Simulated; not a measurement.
# Au2Cs2I6, a composed functional: a self-consistent calculation at fixed positions

Program: an electronic-structure code (development build), plane waves with its own PAW datasets. The cell is a known structure type with other elements put in, at an estimated volume. It was generated, and needn't be a real material.

## Input

Lengths are in Å, energies in eV and positions fractional. Keys for the starting density, mixing and convergence are left out.

```yaml
crystal:
  lattice:
    - [3.375213, 3.970156, 5.908094]
    - [3.375213, -3.970156, 5.908094]
    - [8.734142, 0.0, 0.0]
  atoms:
    - { symbol: Au, position: [0.0, 0.0, 0.0] }
    - { symbol: Au, position: [0.5, 0.5, 0.5] }
    - { symbol: Cs, position: [0.7328, 0.7328, 0.7643] }
    - { symbol: Cs, position: [0.2672, 0.2672, 0.2357] }
    - { symbol: I, position: [0.27012, 0.80132, 0.18228] }
    - { symbol: I, position: [0.19868, 0.72988, 0.81772] }
    - { symbol: I, position: [0.72988, 0.19868, 0.81772] }
    - { symbol: I, position: [0.80132, 0.27012, 0.18228] }
    - { symbol: I, position: [0.71716, 0.71716, 0.35074] }
    - { symbol: I, position: [0.28284, 0.28284, 0.64926] }
kpoints:
  mp_grid: { grid: [2, 2, 1], shift: [0, 0, 0] }
magnetization:
  spin_polarized: false
scf:
  occupations: { method: fermi_dirac }
hamiltonian:
  pseudopotentials: { kind: paw }
  xc:
    exchange: hjs_pbesol
    correlation: pbesol
    exx: { coeff: 0.326, omega: 0.176 }
basis:
  ecutwfc: 420
```

## Result

The hybrid ran on the mesh above. Its free energy and density were then corrected to a 3×3×3 mesh, by adding the change that a PBEsol run showed between the two meshes.

- Free energy: -82169.2029 eV per cell, -8216.9203 eV per atom (its zero depends on the PAW datasets)
- Valence electrons: 158
- k-points at the start of the run: 3
- Spin: not polarised

Electrons near each atom are the smooth valence density's integral over a sphere (radii in Å: Au 1.40, Cs 1.40, I 1.40). The spheres may overlap, only waves up to 11 Å⁻¹ are summed, and the values aren't ionic charges.

| Atom | Electrons |
|---|---|
| Au 1 | 17.88 |
| Au 2 | 17.86 |
| Cs 3 | 6.68 |
| Cs 4 | 6.68 |
| I 5 | 15.10 |
| I 6 | 15.10 |
| I 7 | 15.10 |
| I 8 | 15.10 |
| I 9 | 15.15 |
| I 10 | 15.15 |

Long-wave Fourier components of the smooth valence density, as the integral over the cell of the density times exp(-iG·r), in electrons:

| h k l | d, Å | Re | Im |
|---|---|---|---|
| 0 0 1 | 7.584 | 8.47 | 0.00 |
| 0 1 0 | 6.590 | -2.00 | 0.00 |
| 1 0 0 | 6.590 | -2.00 | 0.00 |
| 1 1 1 | 6.469 | 6.83 | 0.00 |
| 1 1 0 | 5.908 | 46.2 | 0.00 |
| 0 1 1 | 5.838 | 47.8 | 0.00 |
| 1 0 1 | 5.838 | 47.8 | 0.00 |
| 0 1 -1 | 4.407 | 25.6 | 0.00 |
| 1 0 -1 | 4.407 | 25.6 | 0.00 |
| 1 1 2 | 4.307 | 9.04 | 0.00 |
| 1 -1 0 | 3.970 | 13.7 | 0.00 |
| 1 2 1 | 3.938 | 11.1 | 0.00 |
| 2 1 1 | 3.938 | 11.1 | 0.00 |
| 1 1 -1 | 3.830 | 55.3 | 0.00 |

This state isn't known to be the ground state.
